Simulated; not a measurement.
# Co6MgP4, r2SCAN +U: a self-consistent calculation at fixed positions

Program: an electronic-structure code (development build), plane waves with its own PAW datasets. The cell is strained, with displaced atoms. It was generated, and needn't be a real material.

## Input

Lengths are in Å, energies in eV and positions fractional. Keys for the starting density, mixing and convergence are left out.

```yaml
crystal:
  lattice:
    - [3.352311, 5.770382, 0.001575]
    - [-3.332733, 5.759078, 0.024881]
    - [-0.011919, 0.007812, 3.404455]
  atoms:
    - { symbol: Co, position: [0.549261, 0.919984, 0.001397] }
    - { symbol: Co, position: [0.914053, 0.547569, 0.00291] }
    - { symbol: Co, position: [0.549254, 0.527912, 0.980647] }
    - { symbol: Co, position: [0.202125, 0.607367, 0.480635] }
    - { symbol: Co, position: [0.603737, 0.191714, 0.495316] }
    - { symbol: Co, position: [0.193805, 0.194126, 0.497641] }
    - { symbol: Mg, position: [0.013876, 0.992544, 0.018491] }
    - { symbol: P, position: [0.801493, 0.380442, 0.480033] }
    - { symbol: P, position: [0.365775, 0.82771, 0.504093] }
    - { symbol: P, position: [0.819981, 0.803575, 0.529558] }
    - { symbol: P, position: [0.349011, 0.318777, 0.997508] }
kpoints:
  mp_grid: { grid: [3, 3, 5], shift: [0.0, 0.0, 0.0] }
magnetization:
  spin_polarized: false
scf:
  occupations: { method: fermi_dirac }
  lower_state_search: "off"
hamiltonian:
  pseudopotentials: { kind: paw }
  xc: r2scan
  hubbard:
    projectors: all-electron-ortho-atomic
    sites: [{ species: Co, l: d, u: 3.03, j: 0.95 }]
total_charge: 1
basis:
  ecutwfc: 500
```

## Result

- Free energy: -35763.0763 eV per cell, -3251.1888 eV per atom (its zero depends on the PAW datasets)
- Energy extrapolated to zero smearing: -35762.9711 eV per cell
- Valence electrons: 131
- k-points at the start of the run: 23
- Spin: not polarised

Electrons near each atom are the smooth valence density's integral over a sphere (radii in Å: Co 1.39, Mg 1.40, P 1.39). The spheres may overlap, only waves up to 11 Å⁻¹ are summed, and the values aren't ionic charges.

| Atom | Electrons |
|---|---|
| Co 1 | 17.21 |
| Co 2 | 17.17 |
| Co 3 | 17.17 |
| Co 4 | 17.07 |
| Co 5 | 17.25 |
| Co 6 | 17.15 |
| Mg 7 | 8.91 |
| P 8 | 5.03 |
| P 9 | 5.07 |
| P 10 | 5.10 |
| P 11 | 5.10 |

Eigenvalues of the Hubbard occupation matrices (for one spin):

- Co 1 3d: 0.66 0.72 0.83 0.83 0.95
- Co 2 3d: 0.67 0.69 0.83 0.84 0.95
- Co 3 3d: 0.66 0.72 0.82 0.84 0.95
- Co 4 3d: 0.74 0.76 0.80 0.84 0.88
- Co 5 3d: 0.74 0.77 0.81 0.83 0.88
- Co 6 3d: 0.75 0.76 0.82 0.84 0.88

Long-wave Fourier components of the smooth valence density, as its integral over the cell times exp(-iG·r), in electrons:

| h k l | d, Å | Re | Im |
|---|---|---|---|
| 1 0 0 | 5.792 | -11.8 | -2.20 |
| 0 1 0 | 5.775 | -10.3 | -3.30 |
| 1 1 0 | 5.765 | -11.2 | 3.96 |
| 0 0 1 | 3.404 | 2.93 | -1.61 |
| 1 -1 0 | 3.342 | -6.32 | -3.75 |
| 2 1 0 | 3.337 | -7.03 | -4.69 |
| 1 2 0 | 3.327 | -9.58 | -0.35 |
| 0 1 1 | 2.943 | -6.42 | 23.6 |
| 1 0 -1 | 2.940 | -3.51 | 28.9 |
| 1 1 1 | 2.937 | -4.18 | -23.6 |
| 1 0 1 | 2.930 | -7.14 | 23.7 |
| 1 1 -1 | 2.925 | -7.87 | -23.6 |
| 0 1 -1 | 2.922 | -6.12 | 25.4 |
| 2 0 0 | 2.896 | 13.4 | -26.5 |

This state isn't known to be the ground state.
